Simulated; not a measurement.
# Si4Re4La, PBE: a self-consistent calculation at fixed positions

Program: an electronic-structure code (development build), plane waves with its own PAW datasets. The cell is a crystal's, with a point defect. It was generated, and needn't be a real material.

## Input

Lengths are in Å, energies in eV and positions fractional. Keys for the starting density, mixing and convergence are left out.

```yaml
crystal:
  lattice:
    - [0.00405, 4.289138, -0.000395]
    - [4.281166, 0.004138, 0.03554]
    - [2.054348, 2.147641, -10.633987]
  atoms:
    - { symbol: Si, position: [0.600903, 0.33677, 0.306453] }
    - { symbol: Si, position: [0.384255, 0.619526, 0.714625] }
    - { symbol: Re, position: [0.960728, 0.697266, 0.573667] }
    - { symbol: Re, position: [0.050517, 0.291975, 0.42601] }
    - { symbol: Re, position: [0.442201, 0.191989, 0.569725] }
    - { symbol: Re, position: [0.550793, 0.775303, 0.419351] }
    - { symbol: La, position: [0.153957, 0.932503, 0.166989] }
    - { symbol: Si, position: [0.72317, 0.484826, 0.069195] }
    - { symbol: Si, position: [0.272861, 0.535045, 0.928269] }
kpoints:
  mp_grid: { grid: [4, 4, 2], shift: [0.5, 0.5, 0.0] }
magnetization:
  spin_polarized: false
scf:
  occupations: { method: fermi_dirac }
  lower_state_search: "off"
hamiltonian:
  pseudopotentials: { kind: paw }
  xc: pbe
basis:
  ecutwfc: 420
```

## Result

- Free energy: -52264.9427 eV per cell, -5807.2159 eV per atom (its zero depends on the PAW datasets)
- Energy extrapolated to zero smearing: -52264.8362 eV per cell
- Valence electrons: 87
- k-points at the start of the run: 16
- Spin: not polarised

Electrons near each atom are the smooth valence density's integral over a sphere (radii in Å: Si 1.40, Re 1.40, La 1.40). The spheres may overlap, only waves up to 11 Å⁻¹ are summed, and the values aren't ionic charges.

| Atom | Electrons |
|---|---|
| Si 1 | 3.90 |
| Si 2 | 3.51 |
| Re 3 | 13.64 |
| Re 4 | 13.86 |
| Re 5 | 13.71 |
| Re 6 | 13.84 |
| La 7 | 8.20 |
| Si 8 | 3.20 |
| Si 9 | 3.13 |

Long-wave Fourier components of the smooth valence density, as its integral over the cell times exp(-iG·r), in electrons:

| h k l | d, Å | Re | Im |
|---|---|---|---|
| 0 0 1 | 10.650 | -41.3 | -9.36 |
| 0 0 2 | 5.325 | 23.9 | -4.87 |
| 0 1 0 | 4.210 | -1.66 | 2.79 |
| 1 0 1 | 4.205 | 2.05 | -3.58 |
| 1 0 0 | 4.205 | 0.10 | -6.31 |
| 0 1 1 | 4.183 | -0.20 | -3.05 |
| 0 1 -1 | 3.693 | 1.27 | 5.64 |
| 1 0 2 | 3.672 | -2.48 | -2.44 |
| 1 0 -1 | 3.671 | 1.24 | 0.70 |
| 0 1 2 | 3.639 | -0.50 | -6.76 |
| 0 0 3 | 3.550 | -8.46 | -0.83 |
| 0 1 -2 | 3.045 | -4.36 | 2.50 |
| 1 1 1 | 3.033 | 3.50 | -3.52 |
| 1 -1 0 | 3.027 | 1.79 | -3.86 |

This state isn't known to be the ground state.
